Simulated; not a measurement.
# CuTeO4H4, PBE: a self-consistent calculation at fixed positions

Program: an electronic-structure code (development build), plane waves with its own PAW datasets. The cell is a crystal's, with a point defect. It was generated, and needn't be a real material.

## Input

Lengths are in Å, energies in eV and positions fractional. Keys for the starting density, mixing and convergence are left out.

```yaml
crystal:
  lattice:
    - [3.157307, 0.00687, -0.018385]
    - [1.566307, -5.742051, -0.053409]
    - [0.032792, -0.043882, -5.60363]
  atoms:
    - { symbol: Cu, position: [0.197581, 0.632393, 0.742972], spin: 5.0 }
    - { symbol: Te, position: [0.813269, 0.360251, 0.243596] }
    - { symbol: O, position: [0.542213, 0.890252, 0.739691] }
    - { symbol: O, position: [0.459619, 0.118273, 0.25617] }
    - { symbol: O, position: [0.792802, 0.40101, 0.801942] }
    - { symbol: O, position: [0.193975, 0.595202, 0.286884] }
    - { symbol: H, position: [0.512345, 0.984801, 0.590783] }
    - { symbol: H, position: [0.484301, 0.007888, 0.104915] }
    - { symbol: H, position: [0.896125, 0.204745, 0.813321] }
    - { symbol: H, position: [0.111644, 0.806416, 0.295189] }
kpoints:
  mp_grid: { grid: [6, 3, 3], shift: [0.5, 0.0, 0.0] }
magnetization:
  spin_polarized: true
scf:
  occupations: { method: fermi_dirac }
  lower_state_search: "off"
hamiltonian:
  pseudopotentials: { kind: paw }
  xc: pbe
total_charge: 2
basis:
  ecutwfc: 420
```

## Result

- Free energy: -15945.5970 eV per cell, -1594.5597 eV per atom (its zero depends on the PAW datasets)
- Valence electrons: 61
- Spin: collinear
- Total spin moment of the cell: about -0.9 μB

Electrons near each atom are the smooth valence density's integral over a sphere (radii in Å: Cu 1.40, Te 1.40, O 0.95, H 0.66). The spheres may overlap, only waves up to 11 Å⁻¹ are summed, and the values aren't ionic charges. The spin moments are the program's own, from other spheres that don't overlap.

| Atom | Electrons | Spin moment, μB |
|---|---|---|
| Cu 1 | 18.09 | -0.59 |
| Te 2 | 13.85 | 0.00 |
| O 3 | 5.63 | -0.10 |
| O 4 | 5.75 | 0.00 |
| O 5 | 5.55 | -0.05 |
| O 6 | 5.65 | 0.00 |
| H 7 | 0.98 | 0.00 |
| H 8 | 0.77 | 0.00 |
| H 9 | 0.69 | 0.00 |
| H 10 | 0.54 | 0.00 |

Long-wave Fourier components of the smooth valence density, as its integral over the cell times exp(-iG·r), in electrons:

| h k l | d, Å | Re | Im |
|---|---|---|---|
| 0 1 0 | 5.745 | -18.7 | 2.43 |
| 0 0 1 | 5.603 | -0.29 | 4.19 |
| 0 1 1 | 4.043 | -21.1 | -6.30 |
| 0 1 -1 | 3.980 | 19.8 | 0.23 |
| 1 0 0 | 3.048 | 2.05 | -5.08 |
| 1 1 0 | 3.041 | 5.58 | 4.86 |
| 0 2 0 | 2.873 | 1.37 | -5.26 |
| 0 0 2 | 2.801 | -38.4 | 2.02 |
| 1 1 1 | 2.690 | -7.37 | -0.03 |
| 1 0 1 | 2.685 | 11.0 | 3.96 |
| 1 0 -1 | 2.669 | -10.1 | 2.16 |
| 1 1 -1 | 2.655 | 8.42 | -6.00 |
| 0 2 1 | 2.572 | 6.46 | 3.00 |
| 0 2 -1 | 2.540 | -6.65 | 2.18 |

This state isn't known to be the ground state.
